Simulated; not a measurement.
# Ca2F4, PBE: a self-consistent calculation at fixed positions

Program: an electronic-structure code (development build), plane waves with its own PAW datasets. The cell is strained, with displaced atoms. It was generated, and needn't be a real material.

## Input

Lengths are in Å, energies in eV and positions fractional. Keys for the starting density, mixing and convergence are left out.

```yaml
crystal:
  lattice:
    - [-2.807013, 5.556644, 2.620533]
    - [2.622401, -0.057282, 2.550485]
    - [2.650362, 2.742619, -0.085244]
  atoms:
    - { symbol: Ca, position: [0.258777, 0.774994, 0.478966] }
    - { symbol: Ca, position: [0.746217, 0.264778, 0.491857] }
    - { symbol: F, position: [0.116672, 0.316002, 0.309004] }
    - { symbol: F, position: [0.607871, 0.859196, 0.29143] }
    - { symbol: F, position: [0.35661, 0.108761, 0.771242] }
    - { symbol: F, position: [0.866627, 0.622192, 0.774624] }
kpoints:
  mp_grid: { grid: [3, 6, 6], shift: [0.5, 0.0, 0.0] }
magnetization:
  spin_polarized: false
scf:
  occupations: { method: fermi_dirac, width: 0.0536 }
  lower_state_search: "off"
hamiltonian:
  pseudopotentials: { kind: paw }
  xc: pbe
basis:
  ecutwfc: 420
```

## Result

- Free energy: -6879.1242 eV per cell, -1146.5207 eV per atom (its zero depends on the PAW datasets)
- Energy extrapolated to zero smearing: -6879.1242 eV per cell
- Valence electrons: 48
- k-points at the start of the run: 56
- Spin: not polarised

Electrons near each atom are the smooth valence density's integral over a sphere (radii in Å: Ca 1.40, F 0.96). The spheres may overlap, only waves up to 11 Å⁻¹ are summed, and the values aren't ionic charges.

| Atom | Electrons |
|---|---|
| Ca 1 | 8.72 |
| Ca 2 | 8.59 |
| F 3 | 6.76 |
| F 4 | 6.76 |
| F 5 | 6.76 |
| F 6 | 6.75 |

Long-wave Fourier components of the smooth valence density, as its integral over the cell times exp(-iG·r), in electrons:

| h k l | d, Å | Re | Im |
|---|---|---|---|
| 1 0 0 | 6.309 | -0.55 | -0.58 |
| 1 0 1 | 3.326 | -0.15 | 1.17 |
| 0 1 1 | 3.168 | -0.99 | -0.14 |
| 2 0 0 | 3.155 | -11.9 | 0.34 |
| 0 1 0 | 3.154 | 2.01 | -0.49 |
| 0 0 1 | 3.146 | -13.6 | -0.59 |
| 1 -1 0 | 3.096 | -9.59 | -1.53 |
| 1 1 1 | 3.011 | -11.4 | 0.58 |
| 2 0 1 | 2.774 | -10.5 | 2.03 |
| 1 -1 -1 | 2.680 | -10.2 | -3.23 |
| 1 1 0 | 2.608 | -9.84 | -6.03 |
| 2 -1 0 | 2.513 | 1.58 | -1.53 |
| 1 0 -1 | 2.485 | 0.42 | -0.13 |
| 2 1 1 | 2.417 | -0.24 | -0.72 |

This state isn't known to be the ground state.
